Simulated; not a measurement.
# NaScSe2, a composed functional: a self-consistent calculation at fixed positions

Program: an electronic-structure code (development build), plane waves with its own PAW datasets. The cell matches entry 7062019 of the Crystallography Open Database, at 1.015 times its volume per atom.

## Input

Lengths are in Å, energies in eV and positions fractional. Keys for the starting density, mixing and convergence are left out.

```yaml
crystal:
  lattice:
    - [1.969499, 3.411272, 0.0]
    - [-1.969499, 3.411272, 0.0]
    - [0.0, -2.274178, 6.937715]
  atoms:
    - { symbol: Na, position: [0.0, 0.0, 0.0] }
    - { symbol: Sc, position: [0.5, 0.5, 0.5] }
    - { symbol: Se, position: [0.23958, 0.23958, 0.71874] }
    - { symbol: Se, position: [0.76042, 0.76042, 0.28126] }
kpoints:
  mp_grid: { grid: [3, 3, 2], shift: [0, 0, 0] }
magnetization:
  spin_polarized: false
scf:
  occupations: { method: cold, width: 0.0447 }
hamiltonian:
  pseudopotentials: { kind: paw }
  xc: { exchange: pbe, correlation: pbe, exx: { coeff: 0.103 } }
basis:
  ecutwfc: 420
```

## Result

The hybrid ran on the mesh above. Its free energy and density were then corrected to a 5×5×3 mesh, by adding the change that a PBE run showed between the two meshes.

- Free energy: -14568.4303 eV per cell, -3642.1076 eV per atom (its zero depends on the PAW datasets)
- Valence electrons: 52
- k-points at the start of the run: 8
- Spin: not polarised

Electrons near each atom are the smooth valence density's integral over a sphere (radii in Å: Na 1.40, Sc 1.40, Se 1.40). The spheres may overlap, only waves up to 11 Å⁻¹ are summed, and the values aren't ionic charges.

| Atom | Electrons |
|---|---|
| Na 1 | 8.24 |
| Sc 2 | 9.43 |
| Se 3 | 15.12 |
| Se 4 | 15.12 |

Long-wave Fourier components of the smooth valence density, as its integral over the cell times exp(-iG·r), in electrons:

| h k l | d, Å | Re | Im |
|---|---|---|---|
| 0 0 1 | 6.938 | -7.08 | 0.00 |
| 0 0 2 | 3.469 | -8.09 | 0.00 |
| 1 0 0 | 3.366 | 1.68 | 0.00 |
| 1 1 -1 | 3.366 | 1.68 | 0.00 |
| 0 1 0 | 3.366 | 1.68 | 0.00 |
| 1 0 -1 | 3.242 | -9.31 | 0.00 |
| 1 1 0 | 3.242 | -9.31 | 0.00 |
| 0 1 -1 | 3.242 | -9.31 | 0.00 |
| 1 0 1 | 2.853 | 32.9 | 0.00 |
| 0 1 1 | 2.853 | 32.9 | 0.00 |
| 1 1 -2 | 2.853 | 32.9 | 0.00 |
| 1 0 -2 | 2.639 | 7.16 | 0.00 |
| 0 1 -2 | 2.639 | 7.16 | 0.00 |
| 1 1 1 | 2.639 | 7.16 | 0.00 |

This state isn't known to be the ground state.
